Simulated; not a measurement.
# BaSbO6, r2SCAN: a self-consistent calculation at fixed positions

Program: an electronic-structure code (development build), plane waves with its own PAW datasets. The cell is a crystal's, with a point defect. It was generated, and needn't be a real material.

## Input

Lengths are in Å, energies in eV and positions fractional. Keys for the starting density, mixing and convergence are left out.

```yaml
crystal:
  lattice:
    - [2.604137, 4.447551, -0.041685]
    - [-2.741262, 4.52672, -0.14585]
    - [0.113133, -0.117595, 5.741166]
  atoms:
    - { symbol: Ba, position: [0.984061, 0.00888, 0.048509] }
    - { symbol: Sb, position: [0.345291, 0.313931, 0.501664] }
    - { symbol: O, position: [0.3439, 0.63363, 0.342375] }
    - { symbol: O, position: [0.041544, 0.399897, 0.322294] }
    - { symbol: O, position: [0.571501, 0.968814, 0.322353] }
    - { symbol: O, position: [0.98935, 0.656146, 0.692568] }
    - { symbol: O, position: [0.646358, 0.366229, 0.653684] }
    - { symbol: O, position: [0.365282, 0.989117, 0.64323] }
kpoints:
  mp_grid: { grid: [4, 4, 3], shift: [0.5, 0.0, 0.5] }
magnetization:
  spin_polarized: false
scf:
  occupations: { method: fermi_dirac }
  lower_state_search: "off"
hamiltonian:
  pseudopotentials: { kind: paw }
  xc: r2scan
basis:
  ecutwfc: 500
```

## Result

- Free energy: -15861.3363 eV per cell, -1982.6670 eV per atom (its zero depends on the PAW datasets)
- Energy extrapolated to zero smearing: -15861.1686 eV per cell
- Valence electrons: 61
- k-points at the start of the run: 24
- Spin: not polarised

Electrons near each atom are the smooth valence density's integral over a sphere (radii in Å: Ba 1.40, Sb 1.40, O 0.95). The spheres may overlap, only waves up to 11 Å⁻¹ are summed, and the values aren't ionic charges.

| Atom | Electrons |
|---|---|
| Ba 1 | 7.30 |
| Sb 2 | 14.77 |
| O 3 | 5.47 |
| O 4 | 5.70 |
| O 5 | 5.54 |
| O 6 | 5.39 |
| O 7 | 5.53 |
| O 8 | 5.48 |

Long-wave Fourier components of the smooth valence density, as its integral over the cell times exp(-iG·r), in electrons:

| h k l | d, Å | Re | Im |
|---|---|---|---|
| 0 0 1 | 5.734 | -22.4 | -2.47 |
| 0 1 0 | 4.648 | -2.41 | -8.00 |
| 1 0 0 | 4.531 | -4.45 | -11.4 |
| 1 1 0 | 4.483 | -6.23 | 9.32 |
| 0 1 -1 | 3.711 | 9.38 | 9.24 |
| 1 1 -1 | 3.603 | 11.4 | -8.96 |
| 1 0 1 | 3.576 | 9.94 | 10.5 |
| 1 0 -1 | 3.535 | 16.0 | 10.2 |
| 0 1 1 | 3.518 | 9.39 | 7.32 |
| 1 1 1 | 3.464 | 10.5 | -5.01 |
| 0 0 2 | 2.867 | -1.91 | -2.30 |
| 1 -1 0 | 2.670 | -1.87 | -1.93 |
| 1 2 0 | 2.641 | -0.88 | -2.33 |
| 2 1 0 | 2.576 | 2.07 | 3.68 |

This state isn't known to be the ground state.
